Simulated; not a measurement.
# RhOs, r2SCAN: a self-consistent calculation at fixed positions

Program: an electronic-structure code (development build), plane waves with its own PAW datasets. The cell is a known structure type with other elements put in, at an estimated volume. It was generated, and needn't be a real material.

## Input

Lengths are in Å, energies in eV and positions fractional. Keys for the starting density, mixing and convergence are left out.

```yaml
crystal:
  lattice:
    - [3.152296, 0.0, 0.0]
    - [0.0, 3.152296, 0.0]
    - [0.0, 0.0, 3.152296]
  atoms:
    - { symbol: Rh, position: [0.5, 0.5, 0.5] }
    - { symbol: Os, position: [0.0, 0.0, 0.0] }
kpoints:
  mp_grid: { grid: [6, 6, 6], shift: [0.5, 0.5, 0.5] }
magnetization:
  spin_polarized: false
scf:
  occupations: { method: fermi_dirac }
  lower_state_search: "off"
hamiltonian:
  pseudopotentials: { kind: paw }
  xc: r2scan
basis:
  ecutwfc: 500
```

## Result

- Free energy: -17811.3042 eV per cell, -8905.6521 eV per atom (its zero depends on the PAW datasets)
- Energy extrapolated to zero smearing: -17811.2427 eV per cell
- Valence electrons: 33
- k-points at the start of the run: 10
- Spin: not polarised

Electrons near each atom are the smooth valence density's integral over a sphere (radii in Å: Rh 1.40, Os 1.40). The spheres may overlap, only waves up to 11 Å⁻¹ are summed, and the values aren't ionic charges.

| Atom | Electrons |
|---|---|
| Rh 1 | 16.33 |
| Os 2 | 14.64 |

Long-wave Fourier components of the smooth valence density, as its integral over the cell times exp(-iG·r), in electrons:

| h k l | d, Å | Re | Im |
|---|---|---|---|
| 0 0 1 | 3.152 | -1.64 | 0.00 |
| 0 1 0 | 3.152 | -1.64 | 0.00 |
| 1 0 0 | 3.152 | -1.64 | 0.00 |
| 0 1 1 | 2.229 | 13.9 | 0.00 |
| 0 1 -1 | 2.229 | 13.9 | 0.00 |
| 1 0 1 | 2.229 | 13.9 | 0.00 |
| 1 0 -1 | 2.229 | 13.9 | 0.00 |
| 1 1 0 | 2.229 | 13.9 | 0.00 |
| 1 -1 0 | 2.229 | 13.9 | 0.00 |
| 1 1 1 | 1.820 | -1.44 | 0.00 |
| 1 1 -1 | 1.820 | -1.44 | 0.00 |
| 1 -1 1 | 1.820 | -1.44 | 0.00 |
| 1 -1 -1 | 1.820 | -1.44 | 0.00 |
| 0 0 2 | 1.576 | 7.25 | 0.00 |

This state isn't known to be the ground state.
